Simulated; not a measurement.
# B2I6, a composed functional: a self-consistent calculation at fixed positions

Program: an electronic-structure code (development build), plane waves with its own PAW datasets. The cell is a slab in vacuum. It was generated, and needn't be a real material.

## Input

Lengths are in Å, energies in eV and positions fractional. Keys for the starting density, mixing and convergence are left out.

```yaml
crystal:
  lattice:
    - [11.905816, 0.0, 0.0]
    - [0.06547, 7.140661, 0.0]
    - [0.0, 0.0, 19.87299688]
  atoms:
    - { symbol: B, position: [0.415516, 0.284436, 0.49748488] }
    - { symbol: B, position: [0.083664, 0.747877, 0.50318232] }
    - { symbol: I, position: [0.567917, 0.249791, 0.54304711] }
    - { symbol: I, position: [0.242838, 0.743368, 0.4432931] }
    - { symbol: I, position: [0.910683, 0.252789, 0.57228394] }
    - { symbol: I, position: [0.917107, 0.756039, 0.4489637] }
    - { symbol: I, position: [0.275685, 0.243305, 0.55743418] }
    - { symbol: I, position: [0.580908, 0.75989, 0.42771606] }
kpoints:
  mp_grid: { grid: [2, 3, 1], shift: [0.0, 0.0, 0.0] }
magnetization:
  spin_polarized: false
scf:
  occupations: { method: fermi_dirac }
  lower_state_search: "off"
hamiltonian:
  pseudopotentials: { kind: paw }
  xc: { exchange: rpbe, correlation: pbe }
efield:
  axis: 3
  dipole_correction: true
basis:
  ecutwfc: 420
```

## Result

- Free energy: -45440.9294 eV per cell, -5680.1162 eV per atom (its zero depends on the PAW datasets)
- Energy extrapolated to zero smearing: -45440.6899 eV per cell
- Valence electrons: 108
- k-points at the start of the run: 4
- Spin: not polarised

Electrons near each atom are the smooth valence density's integral over a sphere (radii in Å: B 1.15, I 1.40). The spheres may overlap, only waves up to 11 Å⁻¹ are summed, and the values aren't ionic charges.

| Atom | Electrons |
|---|---|
| B 1 | 2.63 |
| B 2 | 2.26 |
| I 3 | 15.13 |
| I 4 | 15.04 |
| I 5 | 14.98 |
| I 6 | 15.01 |
| I 7 | 15.14 |
| I 8 | 14.99 |

Long-wave Fourier components of the smooth valence density, as its integral over the cell times exp(-iG·r), in electrons:

| h k l | d, Å | Re | Im |
|---|---|---|---|
| 0 0 1 | 19.873 | -99.4 | -0.75 |
| 1 0 0 | 11.905 | -2.96 | -3.45 |
| 1 0 1 | 10.213 | 3.35 | 6.65 |
| 1 0 -1 | 10.213 | 2.54 | 0.77 |
| 0 0 2 | 9.937 | 76.0 | 1.24 |
| 1 0 2 | 7.629 | -3.61 | -8.31 |
| 1 0 -2 | 7.629 | -2.17 | -0.27 |
| 0 1 0 | 7.141 | 0.69 | 0.08 |
| 0 1 1 | 6.720 | 31.8 | -0.15 |
| 0 1 -1 | 6.720 | -33.0 | 0.39 |
| 0 0 3 | 6.624 | -44.2 | -1.31 |
| 1 1 0 | 6.149 | -0.61 | 8.36 |
| 1 -1 0 | 6.099 | 0.04 | -6.61 |
| 2 0 0 | 5.953 | 5.18 | 5.70 |

This state isn't known to be the ground state.
